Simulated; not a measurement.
# Ca4Ga4Sb4, PBE: a self-consistent calculation at fixed positions

Program: an electronic-structure code (development build), plane waves with its own PAW datasets. The cell is a known structure type with other elements put in, at an estimated volume. It was generated, and needn't be a real material.

## Input

Lengths are in Å, energies in eV and positions fractional. Keys for the starting density, mixing and convergence are left out.

```yaml
crystal:
  lattice:
    - [4.432536, 0.0, 0.0]
    - [-2.216268, 3.838692, 0.0]
    - [0.0, 0.0, 18.16553]
  atoms:
    - { symbol: Ca, position: [0.0, 0.0, 0.25] }
    - { symbol: Ca, position: [0.0, 0.0, 0.75] }
    - { symbol: Ga, position: [0.3333, 0.6667, 0.1467] }
    - { symbol: Ga, position: [0.6666, 0.3333, 0.6467] }
    - { symbol: Ga, position: [0.3333, 0.6667, 0.3533] }
    - { symbol: Ga, position: [0.6667, 0.3334, 0.8533] }
    - { symbol: Sb, position: [0.3333, 0.6667, 0.6145] }
    - { symbol: Sb, position: [0.6666, 0.3333, 0.1145] }
    - { symbol: Sb, position: [0.3333, 0.6667, 0.8855] }
    - { symbol: Sb, position: [0.6667, 0.3334, 0.3855] }
    - { symbol: Ca, position: [0.0, 0.0, 0.0] }
    - { symbol: Ca, position: [0.0, 0.0, 0.5] }
kpoints:
  mp_grid: { grid: [5, 5, 1], shift: [0.0, 0.0, 0.5] }
magnetization:
  spin_polarized: false
scf:
  occupations: { method: fermi_dirac }
  lower_state_search: "off"
hamiltonian:
  pseudopotentials: { kind: paw }
  xc: pbe
basis:
  ecutwfc: 420
```

## Result

- Free energy: -48342.7399 eV per cell, -4028.5617 eV per atom (its zero depends on the PAW datasets)
- Energy extrapolated to zero smearing: -48342.6844 eV per cell
- Valence electrons: 152
- k-points at the start of the run: 9
- Spin: not polarised

Electrons near each atom are the smooth valence density's integral over a sphere (radii in Å: Ca 1.40, Ga 1.40, Sb 1.40). The spheres may overlap, only waves up to 11 Å⁻¹ are summed, and the values aren't ionic charges.

| Atom | Electrons |
|---|---|
| Ca 1 | 8.48 |
| Ca 2 | 8.48 |
| Ga 3 | 12.15 |
| Ga 4 | 12.15 |
| Ga 5 | 12.15 |
| Ga 6 | 12.15 |
| Sb 7 | 13.27 |
| Sb 8 | 13.27 |
| Sb 9 | 13.27 |
| Sb 10 | 13.27 |
| Ca 11 | 8.44 |
| Ca 12 | 8.44 |

Long-wave Fourier components of the smooth valence density, as its integral over the cell times exp(-iG·r), in electrons:

| h k l | d, Å | Re | Im |
|---|---|---|---|
| 0 0 2 | 9.083 | -6.00 | 0.00 |
| 0 0 4 | 4.541 | -52.4 | 0.00 |
| 0 1 0 | 3.839 | -15.1 | 0.01 |
| 1 0 0 | 3.839 | -15.1 | -0.01 |
| 1 -1 0 | 3.839 | -15.1 | -0.01 |
| 0 1 1 | 3.756 | 4.14 | 0.00 |
| 0 1 -1 | 3.756 | -4.14 | 0.00 |
| 1 0 1 | 3.756 | -4.14 | 0.00 |
| 1 0 -1 | 3.756 | 4.14 | 0.00 |
| 1 -1 1 | 3.756 | 4.14 | 0.00 |
| 1 -1 -1 | 3.756 | -4.14 | 0.00 |
| 0 1 2 | 3.536 | 2.70 | -0.01 |
| 0 1 -2 | 3.536 | 2.71 | 0.01 |
| 1 0 2 | 3.536 | 2.70 | 0.01 |

This state isn't known to be the ground state.
